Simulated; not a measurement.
# Ag2S6Ta2, PBE: a self-consistent calculation at fixed positions

Program: an electronic-structure code (development build), plane waves with its own PAW datasets. The cell is strained, with displaced atoms. It was generated, and needn't be a real material.

## Input

Lengths are in Å, energies in eV and positions fractional. Keys for the starting density, mixing and convergence are left out.

```yaml
crystal:
  lattice:
    - [3.342825, -0.02234, -0.03877]
    - [1.717941, -7.592955, -0.056582]
    - [0.088998, -0.040997, -7.838936]
  atoms:
    - { symbol: Ag, position: [0.005207, 0.994096, 0.751773] }
    - { symbol: Ag, position: [0.006381, 0.002959, 0.249774] }
    - { symbol: S, position: [0.897867, 0.213502, 0.021261] }
    - { symbol: S, position: [0.11309, 0.775798, 0.520933] }
    - { symbol: S, position: [0.695488, 0.653075, 0.841456] }
    - { symbol: S, position: [0.327157, 0.352658, 0.33456] }
    - { symbol: Ta, position: [0.283425, 0.473364, 0.026238] }
    - { symbol: Ta, position: [0.717035, 0.524909, 0.512609] }
    - { symbol: S, position: [0.675353, 0.670371, 0.189776] }
    - { symbol: S, position: [0.362593, 0.328111, 0.674526] }
kpoints:
  mp_grid: { grid: [6, 3, 3], shift: [0.5, 0.0, 0.0] }
magnetization:
  spin_polarized: false
scf:
  occupations: { method: fermi_dirac }
  lower_state_search: "off"
hamiltonian:
  pseudopotentials: { kind: paw }
  xc: pbe
basis:
  ecutwfc: 420
```

## Result

- Free energy: -40463.8100 eV per cell, -4046.3810 eV per atom (its zero depends on the PAW datasets)
- Energy extrapolated to zero smearing: -40463.7927 eV per cell
- Valence electrons: 100
- k-points at the start of the run: 27
- Spin: not polarised

Electrons near each atom are the smooth valence density's integral over a sphere (radii in Å: Ag 1.40, S 1.32, Ta 1.40). The spheres may overlap, only waves up to 11 Å⁻¹ are summed, and the values aren't ionic charges.

| Atom | Electrons |
|---|---|
| Ag 1 | 17.89 |
| Ag 2 | 17.93 |
| S 3 | 5.39 |
| S 4 | 5.41 |
| S 5 | 5.32 |
| S 6 | 5.42 |
| Ta 7 | 11.05 |
| Ta 8 | 11.12 |
| S 9 | 5.33 |
| S 10 | 5.32 |

Long-wave Fourier components of the smooth valence density, as its integral over the cell times exp(-iG·r), in electrons:

| h k l | d, Å | Re | Im |
|---|---|---|---|
| 0 0 1 | 7.837 | -0.16 | -1.32 |
| 0 1 0 | 7.581 | 3.59 | 0.36 |
| 0 1 1 | 5.476 | -0.71 | -3.87 |
| 0 1 -1 | 5.422 | 2.29 | -6.04 |
| 0 0 2 | 3.918 | -14.4 | -4.61 |
| 0 2 0 | 3.791 | 31.6 | 0.29 |
| 0 1 2 | 3.495 | -38.0 | 1.96 |
| 0 1 -2 | 3.467 | -36.3 | -2.85 |
| 0 2 1 | 3.426 | -0.78 | -3.84 |
| 0 2 -1 | 3.399 | 1.23 | -2.23 |
| 1 1 0 | 3.272 | 26.2 | -0.14 |
| 1 0 0 | 3.255 | 22.7 | -0.58 |
| 1 1 1 | 3.046 | -0.29 | 5.50 |
| 1 0 1 | 3.028 | -0.58 | -5.07 |

This state isn't known to be the ground state.
